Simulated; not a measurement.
# Tl4, HSE06: a self-consistent calculation at fixed positions

Program: an electronic-structure code (development build), plane waves with its own PAW datasets. The system is an isolated atom, molecule or cluster in a periodic box.

## Input

Lengths are in Å, energies in eV and positions fractional. Keys for the starting density, mixing and convergence are left out.

```yaml
crystal:
  lattice:
    - [12.110746, 0.0, 0.0]
    - [0.0, 12.110746, 0.0]
    - [0.0, 0.0, 12.110746]
  atoms:
    - { symbol: Tl, position: [0.5, 0.5, 0.5] }
    - { symbol: Tl, position: [0.685795103, 0.685795103, 0.5] }
    - { symbol: Tl, position: [0.5, 0.685795103, 0.314204897] }
    - { symbol: Tl, position: [0.314204897, 0.5, 0.685795103] }
kpoints:
  mp_grid: { grid: [1, 1, 1], shift: [0, 0, 0] }
magnetization:
  spin_polarized: false
scf:
  occupations: { method: fermi_dirac, width: 0.0184 }
hamiltonian:
  pseudopotentials: { kind: paw }
  xc: hse06
basis:
  ecutwfc: 420
```

## Result

- Free energy: -45786.0372 eV per cell, -11446.5093 eV per atom (its zero depends on the PAW datasets)
- Valence electrons: 52
- k-points at the start of the run: 1
- Spin: not polarised

Electrons near each atom are the smooth valence density's integral over a sphere (radii in Å: Tl 1.40). The spheres may overlap, only waves up to 11 Å⁻¹ are summed, and the values aren't ionic charges.

| Atom | Electrons |
|---|---|
| Tl 1 | 11.23 |
| Tl 2 | 11.18 |
| Tl 3 | 11.18 |
| Tl 4 | 11.15 |

Long-wave Fourier components of the smooth valence density, as its integral over the cell times exp(-iG·r), in electrons:

| h k l | d, Å | Re | Im |
|---|---|---|---|
| 0 0 1 | 12.111 | -34.6 | -0.09 |
| 0 1 0 | 12.111 | -34.5 | 22.8 |
| 1 0 0 | 12.111 | -34.6 | 0.09 |
| 0 1 1 | 8.564 | 32.9 | -21.6 |
| 0 1 -1 | 8.564 | 13.1 | -8.70 |
| 1 0 1 | 8.564 | 33.2 | 0.00 |
| 1 0 -1 | 8.564 | 13.1 | -13.3 |
| 1 1 0 | 8.564 | 13.1 | -8.70 |
| 1 -1 0 | 8.564 | 32.9 | 21.6 |
| 1 1 1 | 6.992 | -26.4 | 8.17 |
| 1 1 -1 | 6.992 | 12.1 | 8.35 |
| 1 -1 1 | 6.992 | -26.4 | -8.17 |
| 1 -1 -1 | 6.992 | -26.1 | -8.01 |
| 0 0 2 | 6.055 | 7.03 | -0.05 |

This state isn't known to be the ground state.
